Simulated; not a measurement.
# Pr2Co2AlC, a composed functional: a self-consistent calculation at fixed positions

Program: an electronic-structure code (development build), plane waves with its own PAW datasets. The cell is strained, with displaced atoms. It was generated, and needn't be a real material.

## Input

Lengths are in Å, energies in eV and positions fractional. Keys for the starting density, mixing and convergence are left out.

```yaml
crystal:
  lattice:
    - [-2.075912, 3.04041, 4.381968]
    - [4.121813, -0.028901, 0.005973]
    - [2.033108, 3.053822, -4.411226]
  atoms:
    - { symbol: Pr, position: [0.194435, 0.691247, 0.811687] }
    - { symbol: Pr, position: [0.813036, 0.309562, 0.194158] }
    - { symbol: Co, position: [0.287921, 0.995969, 0.293946] }
    - { symbol: Co, position: [0.70867, 0.000449, 0.707996] }
    - { symbol: Al, position: [0.505622, 0.502815, 0.504404] }
    - { symbol: C, position: [0.00208, 0.004706, 0.000654] }
kpoints:
  mp_grid: { grid: [4, 5, 4], shift: [0.0, 0.0, 0.0] }
magnetization:
  spin_polarized: false
scf:
  occupations: { method: fermi_dirac }
  lower_state_search: standard
hamiltonian:
  pseudopotentials: { kind: paw }
  xc: { exchange: r2scan, correlation: pbe }
basis:
  ecutwfc: 500
```

## Result

- Free energy: -24948.3674 eV per cell, -4158.0612 eV per atom (its zero depends on the PAW datasets)
- Energy extrapolated to zero smearing: -24948.0213 eV per cell
- Valence electrons: 67
- k-points at the start of the run: 42
- Spin: not polarised

Electrons near each atom are the smooth valence density's integral over a sphere (radii in Å: Pr 1.40, Co 1.39, Al 1.40, C 1.06). The spheres may overlap, only waves up to 11 Å⁻¹ are summed, and the values aren't ionic charges.

| Atom | Electrons |
|---|---|
| Pr 1 | 10.40 |
| Pr 2 | 10.40 |
| Co 3 | 17.24 |
| Co 4 | 17.23 |
| Al 5 | 2.32 |
| C 6 | 4.01 |

Long-wave Fourier components of the smooth valence density, as its integral over the cell times exp(-iG·r), in electrons:

| h k l | d, Å | Re | Im |
|---|---|---|---|
| 0 0 1 | 5.032 | 0.15 | -0.03 |
| 1 0 0 | 4.987 | 0.82 | -0.21 |
| 1 0 -1 | 4.399 | 21.7 | 0.52 |
| 0 1 0 | 3.736 | 24.4 | 0.27 |
| 1 -1 -1 | 3.728 | 24.4 | 0.22 |
| 1 -1 0 | 3.436 | -16.7 | 0.31 |
| 0 1 1 | 3.392 | -16.4 | 0.09 |
| 1 0 1 | 3.047 | -7.74 | -0.67 |
| 0 1 -1 | 2.718 | 2.79 | -0.06 |
| 2 -1 -1 | 2.698 | 3.66 | -0.26 |
| 1 -1 -2 | 2.690 | 2.86 | 0.09 |
| 1 1 0 | 2.682 | 3.76 | -0.40 |
| 1 0 -2 | 2.653 | -13.1 | -0.28 |
| 2 0 -1 | 2.633 | -11.6 | 0.05 |

This state isn't known to be the ground state.
